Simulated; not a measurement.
# Zn2Fe4O8, r2SCAN: a self-consistent calculation at fixed positions

Program: an electronic-structure code (development build), plane waves with its own PAW datasets. The cell is strained, with displaced atoms. It was generated, and needn't be a real material.

## Input

Lengths are in Å, energies in eV and positions fractional. Keys for the starting density, mixing and convergence are left out.

```yaml
crystal:
  lattice:
    - [-0.077364, 4.380485, 4.379461]
    - [4.311464, 0.032255, 4.269842]
    - [4.402723, 4.362125, -0.059004]
  atoms:
    - { symbol: Zn, position: [0.119032, 0.048762, 0.171233] }
    - { symbol: Zn, position: [0.868373, 0.872616, 0.885475] }
    - { symbol: Fe, position: [0.518216, 0.472349, 0.533318] }
    - { symbol: Fe, position: [0.006339, 0.493589, 0.521662] }
    - { symbol: Fe, position: [0.508379, 0.502661, 0.007971] }
    - { symbol: Fe, position: [0.488922, 0.009492, 0.482396] }
    - { symbol: O, position: [0.261297, 0.275021, 0.243158] }
    - { symbol: O, position: [0.287496, 0.666807, 0.760102] }
    - { symbol: O, position: [0.263826, 0.277476, 0.695858] }
    - { symbol: O, position: [0.733932, 0.289351, 0.738811] }
    - { symbol: O, position: [0.776279, 0.255104, 0.213522] }
    - { symbol: O, position: [0.748447, 0.738662, 0.719539] }
    - { symbol: O, position: [0.212614, 0.696297, 0.311748] }
    - { symbol: O, position: [0.723813, 0.730775, 0.336655] }
kpoints:
  mp_grid: { grid: [4, 4, 4], shift: [0.5, 0.0, 0.0] }
magnetization:
  spin_polarized: false
scf:
  occupations: { method: methfessel_paxton, width: 0.112 }
  lower_state_search: "off"
hamiltonian:
  pseudopotentials: { kind: paw }
  xc: r2scan
basis:
  ecutwfc: 500
```

## Result

- Free energy: -29134.7603 eV per cell, -2081.0543 eV per atom (its zero depends on the PAW datasets)
- Energy extrapolated to zero smearing: -29134.7570 eV per cell
- Valence electrons: 136
- k-points at the start of the run: 32
- Spin: not polarised

Electrons near each atom are the smooth valence density's integral over a sphere (radii in Å: Zn 1.40, Fe 1.40, O 0.95). The spheres may overlap, only waves up to 11 Å⁻¹ are summed, and the values aren't ionic charges.

| Atom | Electrons |
|---|---|
| Zn 1 | 11.96 |
| Zn 2 | 11.01 |
| Fe 3 | 16.17 |
| Fe 4 | 16.43 |
| Fe 5 | 15.55 |
| Fe 6 | 15.61 |
| O 7 | 5.57 |
| O 8 | 5.61 |
| O 9 | 5.62 |
| O 10 | 5.68 |
| O 11 | 5.62 |
| O 12 | 5.62 |
| O 13 | 5.77 |
| O 14 | 5.64 |

Long-wave Fourier components of the smooth valence density, as the integral over the cell of the density times exp(-iG·r), in electrons:

| h k l | d, Å | Re | Im |
|---|---|---|---|
| 1 0 0 | 5.122 | -14.6 | 1.54 |
| 0 0 1 | 5.093 | -21.0 | 1.14 |
| 1 1 1 | 5.003 | 19.5 | -1.31 |
| 0 1 0 | 4.954 | -19.4 | -0.13 |
| 0 1 1 | 4.393 | 2.41 | -8.09 |
| 1 0 1 | 4.355 | -3.36 | -0.74 |
| 1 1 0 | 4.351 | 3.54 | 4.21 |
| 1 0 -1 | 3.153 | 17.6 | 6.22 |
| 1 1 2 | 3.098 | -19.1 | -5.38 |
| 2 1 1 | 3.096 | -16.9 | -9.84 |
| 1 -1 0 | 3.087 | 17.3 | -4.26 |
| 0 1 -1 | 3.060 | 15.4 | 12.1 |
| 1 2 1 | 3.034 | -14.7 | -3.11 |
| 1 -1 -1 | 2.674 | 30.2 | 0.26 |

This state isn't known to be the ground state. Spin polarisation was switched off, and a magnetic state may lie much lower.
